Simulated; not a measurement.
# CsTlS2, Hartree-Fock: a self-consistent calculation at fixed positions

Program: an electronic-structure code (development build), plane waves with its own PAW datasets. The cell is a known structure type with other elements put in, at an estimated volume. It was generated, and needn't be a real material.

## Input

Lengths are in Å, energies in eV and positions fractional. Keys for the starting density, mixing and convergence are left out.

```yaml
crystal:
  lattice:
    - [1.933149, 3.34831, 0.0]
    - [-1.933149, 3.34831, 0.0]
    - [0.0, 0.0, 7.223455]
  atoms:
    - { symbol: Cs, position: [0.0, 0.0, 0.0] }
    - { symbol: Tl, position: [0.0, 0.0, 0.5] }
    - { symbol: S, position: [0.3333, 0.3334, 0.245] }
    - { symbol: S, position: [0.6667, 0.6666, 0.755] }
kpoints:
  mp_grid: { grid: [3, 3, 2], shift: [0, 0, 0] }
magnetization:
  spin_polarized: false
scf:
  occupations: { method: fermi_dirac }
hamiltonian:
  pseudopotentials: { kind: paw }
  xc: hf
basis:
  ecutwfc: 420
```

## Result

The hybrid ran on the mesh above. Its free energy and density were then corrected to a 5×5×3 mesh, by adding the change that a PBE run showed between the two meshes.

- Free energy: -18690.0403 eV per cell, -4672.5101 eV per atom (its zero depends on the PAW datasets)
- Valence electrons: 34
- k-points at the start of the run: 8
- Spin: not polarised

Electrons near each atom are the smooth valence density's integral over a sphere (radii in Å: Cs 1.40, Tl 1.40, S 1.32). The spheres may overlap, only waves up to 11 Å⁻¹ are summed, and the values aren't ionic charges.

| Atom | Electrons |
|---|---|
| Cs 1 | 6.92 |
| Tl 2 | 10.91 |
| S 3 | 5.39 |
| S 4 | 5.39 |

Long-wave Fourier components of the smooth valence density, as its integral over the cell times exp(-iG·r), in electrons:

| h k l | d, Å | Re | Im |
|---|---|---|---|
| 0 0 1 | 7.223 | -3.75 | 0.00 |
| 0 0 2 | 3.612 | 5.10 | 0.00 |
| 0 1 0 | 3.348 | 8.11 | 0.00 |
| 1 0 0 | 3.348 | 8.11 | 0.00 |
| 1 1 0 | 3.348 | 8.11 | 0.00 |
| 0 1 1 | 3.038 | -8.66 | 0.00 |
| 0 1 -1 | 3.038 | 0.82 | 0.00 |
| 1 0 1 | 3.038 | -8.66 | 0.00 |
| 1 0 -1 | 3.038 | 0.82 | 0.00 |
| 1 1 1 | 3.038 | 0.82 | 0.00 |
| 1 1 -1 | 3.038 | -8.66 | 0.00 |
| 0 1 2 | 2.455 | 8.67 | 0.00 |
| 0 1 -2 | 2.455 | 9.12 | 0.00 |
| 1 0 2 | 2.455 | 8.68 | 0.00 |

This state isn't known to be the ground state.
